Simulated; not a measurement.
# O6Ba2MoCo, PBE with spin-orbit coupling: a self-consistent calculation at fixed positions

Program: an electronic-structure code (development build), plane waves with its own PAW datasets. The cell is strained, with displaced atoms. It was generated, and needn't be a real material.

## Input

Lengths are in Å, energies in eV and positions fractional. Keys for the starting density, mixing and convergence are left out.

```yaml
crystal:
  lattice:
    - [0.239507, 4.13317, 3.899294]
    - [4.053045, 0.089425, 4.049376]
    - [3.975237, 4.205443, 0.167234]
  atoms:
    - { symbol: O, position: [0.720865, 0.253453, 0.268938] }
    - { symbol: O, position: [0.271274, 0.74372, 0.238317] }
    - { symbol: O, position: [0.273296, 0.730688, 0.748337] }
    - { symbol: O, position: [0.740024, 0.252133, 0.743137] }
    - { symbol: O, position: [0.255747, 0.262382, 0.765758] }
    - { symbol: O, position: [0.74159, 0.735929, 0.260525] }
    - { symbol: Ba, position: [0.274289, 0.238783, 0.223791] }
    - { symbol: Ba, position: [0.751727, 0.762257, 0.734393] }
    - { symbol: Mo, position: [0.508782, 0.505392, 0.484723] }
    - { symbol: Co, position: [0.989073, 0.992491, 0.007519] }
kpoints:
  mp_grid: { grid: [4, 4, 4], shift: [0.0, 0.0, 0.0] }
magnetization:
  noncollinear: true
  spin_orbit: true
scf:
  occupations: { method: methfessel_paxton, width: 0.0981 }
hamiltonian:
  pseudopotentials: { kind: paw_fr }
  xc: pbe
basis:
  ecutwfc: 420
```

## Result

- Free energy: -25402.3589 eV per cell, -2540.2359 eV per atom (its zero depends on the PAW datasets)
- Energy extrapolated to zero smearing: -25402.3575 eV per cell
- Valence electrons: 87
- k-points at the start of the run: 36
- Spin: spinor wavefunctions, with every site's spin moment under 0.01 μB

Electrons near each atom are the smooth valence density's integral over a sphere (radii in Å: O 0.95, Ba 1.40, Mo 1.40, Co 1.39). The spheres may overlap, only waves up to 11 Å⁻¹ are summed, and the values aren't ionic charges.

| Atom | Electrons |
|---|---|
| O 1 | 5.76 |
| O 2 | 5.70 |
| O 3 | 5.73 |
| O 4 | 5.70 |
| O 5 | 5.72 |
| O 6 | 5.80 |
| Ba 7 | 7.49 |
| Ba 8 | 7.46 |
| Mo 9 | 13.98 |
| Co 10 | 16.84 |

Long-wave Fourier components of the smooth valence density, as its integral over the cell times exp(-iG·r), in electrons:

| h k l | d, Å | Re | Im |
|---|---|---|---|
| 1 1 1 | 4.773 | 1.87 | 1.00 |
| 0 1 0 | 4.637 | 3.22 | 0.94 |
| 0 0 1 | 4.499 | 4.40 | -1.50 |
| 1 0 0 | 4.394 | 0.28 | 1.54 |
| 1 0 1 | 4.122 | 23.2 | -1.23 |
| 0 1 1 | 3.882 | 23.3 | -0.74 |
| 1 1 0 | 3.881 | 23.1 | 1.97 |
| 1 1 2 | 2.885 | 16.7 | 0.35 |
| 1 2 1 | 2.864 | 17.1 | 1.91 |
| 2 1 1 | 2.828 | 16.6 | 1.90 |
| 0 1 -1 | 2.823 | 16.4 | -0.06 |
| 1 -1 0 | 2.771 | 16.4 | 0.36 |
| 1 0 -1 | 2.640 | 15.2 | -2.83 |
| 2 1 2 | 2.508 | 5.64 | 0.99 |

A later search on this cell and these settings reached a state 47 meV per atom lower, so the state above isn't the ground state.
